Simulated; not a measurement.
# PrKTe2, PBE: a self-consistent calculation at fixed positions

Program: an electronic-structure code (development build), plane waves with its own PAW datasets. The cell matches entry 1533751 of the Crystallography Open Database, at 0.993 times its volume per atom.

## Input

Lengths are in Å, energies in eV and positions fractional. Keys for the starting density, mixing and convergence are left out.

```yaml
crystal:
  lattice:
    - [4.586144, 0.0, 0.0]
    - [-2.293072, 3.971718, 0.0]
    - [0.0, -2.647809, 8.112935]
  atoms:
    - { symbol: Pr, position: [0.0, 0.0, 0.0] }
    - { symbol: K, position: [0.5, 1.0, 0.5] }
    - { symbol: Te, position: [0.26121, 0.52242, 0.78363] }
    - { symbol: Te, position: [0.73879, 0.47758, 0.21637] }
kpoints:
  mp_grid: { grid: [5, 5, 3], shift: [0.0, 0.5, 0.5] }
magnetization:
  spin_polarized: false
scf:
  occupations: { method: fermi_dirac }
  lower_state_search: "off"
hamiltonian:
  pseudopotentials: { kind: paw }
  xc: pbe
basis:
  ecutwfc: 420
```

## Result

- Free energy: -22437.2550 eV per cell, -5609.3137 eV per atom (its zero depends on the PAW datasets)
- Energy extrapolated to zero smearing: -22436.9879 eV per cell
- Valence electrons: 54
- k-points at the start of the run: 24
- Spin: not polarised

Electrons near each atom are the smooth valence density's integral over a sphere (radii in Å: Pr 1.40, K 1.40, Te 1.40). The spheres may overlap, only waves up to 11 Å⁻¹ are summed, and the values aren't ionic charges.

| Atom | Electrons |
|---|---|
| Pr 1 | 10.35 |
| K 2 | 7.84 |
| Te 3 | 14.21 |
| Te 4 | 14.21 |

Long-wave Fourier components of the smooth valence density, as its integral over the cell times exp(-iG·r), in electrons:

| h k l | d, Å | Re | Im |
|---|---|---|---|
| 0 0 1 | 8.113 | 9.42 | 0.00 |
| 0 0 2 | 4.056 | -7.40 | 0.00 |
| 0 1 -1 | 3.920 | -0.23 | 0.00 |
| 1 0 0 | 3.920 | -0.23 | 0.00 |
| 1 -1 0 | 3.920 | -0.23 | 0.00 |
| 0 1 0 | 3.776 | -8.97 | 0.00 |
| 1 0 -1 | 3.776 | -8.97 | 0.00 |
| 1 -1 1 | 3.776 | -8.97 | 0.00 |
| 0 1 -2 | 3.326 | 31.6 | 0.00 |
| 1 0 1 | 3.326 | 31.6 | 0.00 |
| 1 -1 -1 | 3.326 | 31.6 | 0.00 |
| 0 1 1 | 3.077 | -6.01 | 0.00 |
| 1 0 -2 | 3.077 | -6.01 | 0.00 |
| 1 -1 2 | 3.077 | -6.01 | 0.00 |

This state isn't known to be the ground state.
